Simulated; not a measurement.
# Si2Sn2Sm, revPBE: a self-consistent calculation at fixed positions

Program: an electronic-structure code (development build), plane waves with its own PAW datasets. The cell is a slab in vacuum. It was generated, and needn't be a real material.

## Input

Lengths are in Å, energies in eV and positions fractional. Keys for the starting density, mixing and convergence are left out.

```yaml
crystal:
  lattice:
    - [4.308286, 0.0, 0.0]
    - [2.024785, -5.898788, 0.0]
    - [0.0, 0.0, 19.92540374]
  atoms:
    - { symbol: Si, position: [0.720027, 0.542068, 0.42659111] }
    - { symbol: Si, position: [0.182034, 0.709393, 0.5223676] }
    - { symbol: Sn, position: [0.346624, 0.345012, 0.43443681] }
    - { symbol: Sn, position: [0.529737, 0.906454, 0.504116] }
    - { symbol: Sm, position: [0.898815, 0.265255, 0.5734089] }
kpoints:
  mp_grid: { grid: [5, 3, 1], shift: [0.0, 0.0, 0.0] }
magnetization:
  spin_polarized: false
scf:
  occupations: { method: fermi_dirac }
  lower_state_search: "off"
hamiltonian:
  pseudopotentials: { kind: paw }
  xc: revpbe
efield:
  axis: 3
  dipole_correction: true
basis:
  ecutwfc: 420
```

## Result

- Free energy: -21580.9695 eV per cell, -4316.1939 eV per atom (its zero depends on the PAW datasets)
- Energy extrapolated to zero smearing: -21580.5061 eV per cell
- Valence electrons: 52
- k-points at the start of the run: 8
- Spin: not polarised

Electrons near each atom are the smooth valence density's integral over a sphere (radii in Å: Si 1.40, Sn 1.40, Sm 1.40). The spheres may overlap, only waves up to 11 Å⁻¹ are summed, and the values aren't ionic charges.

| Atom | Electrons |
|---|---|
| Si 1 | 3.36 |
| Si 2 | 3.39 |
| Sn 3 | 12.45 |
| Sn 4 | 12.53 |
| Sm 5 | 13.66 |

Long-wave Fourier components of the smooth valence density, as its integral over the cell times exp(-iG·r), in electrons:

| h k l | d, Å | Re | Im |
|---|---|---|---|
| 0 0 1 | 19.925 | -47.8 | 0.58 |
| 0 0 2 | 9.963 | 36.8 | -0.99 |
| 0 0 3 | 6.642 | -22.3 | 1.16 |
| 0 1 0 | 5.899 | -1.58 | -12.6 |
| 0 1 1 | 5.656 | 2.09 | 13.9 |
| 0 1 -1 | 5.656 | -1.01 | 7.01 |
| 0 1 2 | 5.076 | -0.23 | -10.8 |
| 0 1 -2 | 5.076 | 4.61 | 1.17 |
| 0 0 4 | 4.981 | 8.46 | -1.04 |
| 0 1 3 | 4.410 | -3.39 | 4.42 |
| 0 1 -3 | 4.410 | -7.92 | -9.76 |
| 1 0 0 | 4.075 | -6.55 | 0.11 |
| 1 1 0 | 4.018 | -5.92 | -4.49 |
| 1 0 1 | 3.992 | 1.85 | 6.12 |

This state isn't known to be the ground state.
